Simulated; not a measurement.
# NiSnF6, r2SCAN: a self-consistent calculation at fixed positions

Program: an electronic-structure code (development build), plane waves with its own PAW datasets. The cell is strained, with displaced atoms. It was generated, and needn't be a real material.

## Input

Lengths are in Å, energies in eV and positions fractional. Keys for the starting density, mixing and convergence are left out.

```yaml
crystal:
  lattice:
    - [2.543852, 4.413152, 0.034375]
    - [-2.607971, 4.450171, -0.004747]
    - [-2.551762, 1.510959, 4.582489]
  atoms:
    - { symbol: Ni, position: [0.522527, 0.005055, 0.497314] }
    - { symbol: Sn, position: [0.981037, 0.007643, 0.005739] }
    - { symbol: F, position: [0.42737, 0.552778, 0.233818] }
    - { symbol: F, position: [0.99872, 0.189272, 0.236055] }
    - { symbol: F, position: [0.814547, 0.790384, 0.222101] }
    - { symbol: F, position: [0.575001, 0.432708, 0.761957] }
    - { symbol: F, position: [0.956347, 0.828153, 0.765558] }
    - { symbol: F, position: [0.196259, 0.230929, 0.72509] }
kpoints:
  mp_grid: { grid: [4, 5, 4], shift: [0.0, 0.0, 0.5] }
magnetization:
  spin_polarized: true
scf:
  occupations: { method: fermi_dirac }
hamiltonian:
  pseudopotentials: { kind: paw }
  xc: r2scan
basis:
  ecutwfc: 500
```

## Result

- Free energy: -16742.3465 eV per cell, -2092.7933 eV per atom (its zero depends on the PAW datasets)
- Energy extrapolated to zero smearing: -16742.3465 eV per cell
- Valence electrons: 74
- k-points at the start of the run: 40
- Spin: collinear
- Total spin moment of the cell: about 2.0 μB

Electrons near each atom are the smooth valence density's integral over a sphere (radii in Å: Ni 1.38, Sn 1.40, F 0.96). The spheres may overlap, only waves up to 11 Å⁻¹ are summed, and the values aren't ionic charges. The spin moments are the program's own, from other spheres that don't overlap.

| Atom | Electrons | Spin moment, μB |
|---|---|---|
| Ni 1 | 16.45 | 1.77 |
| Sn 2 | 13.40 | 0.00 |
| F 3 | 6.71 | 0.04 |
| F 4 | 6.76 | 0.02 |
| F 5 | 6.87 | 0.02 |
| F 6 | 6.76 | 0.02 |
| F 7 | 6.75 | 0.04 |
| F 8 | 6.70 | 0.04 |

Long-wave Fourier components of the smooth valence density, as the integral over the cell of the density times exp(-iG·r), in electrons:

| h k l | d, Å | Re | Im |
|---|---|---|---|
| 0 0 1 | 4.597 | -2.52 | -0.56 |
| 0 1 1 | 4.250 | -0.01 | 1.50 |
| 1 0 0 | 4.234 | 0.69 | 4.96 |
| 1 1 0 | 4.210 | 0.83 | 5.15 |
| 0 1 0 | 3.775 | 19.8 | -1.89 |
| 1 1 1 | 3.739 | 20.8 | -2.35 |
| 1 0 -1 | 3.697 | 19.4 | 1.71 |
| 1 0 1 | 2.742 | 23.9 | 0.21 |
| 0 1 2 | 2.720 | 22.5 | -0.23 |
| 1 1 -1 | 2.712 | 24.5 | 0.79 |
| 1 2 1 | 2.579 | 6.42 | -2.43 |
| 1 -1 -1 | 2.575 | 6.55 | -1.46 |
| 2 1 0 | 2.547 | 3.85 | -1.31 |
| 0 1 -1 | 2.359 | -9.68 | 2.05 |

This state isn't known to be the ground state.
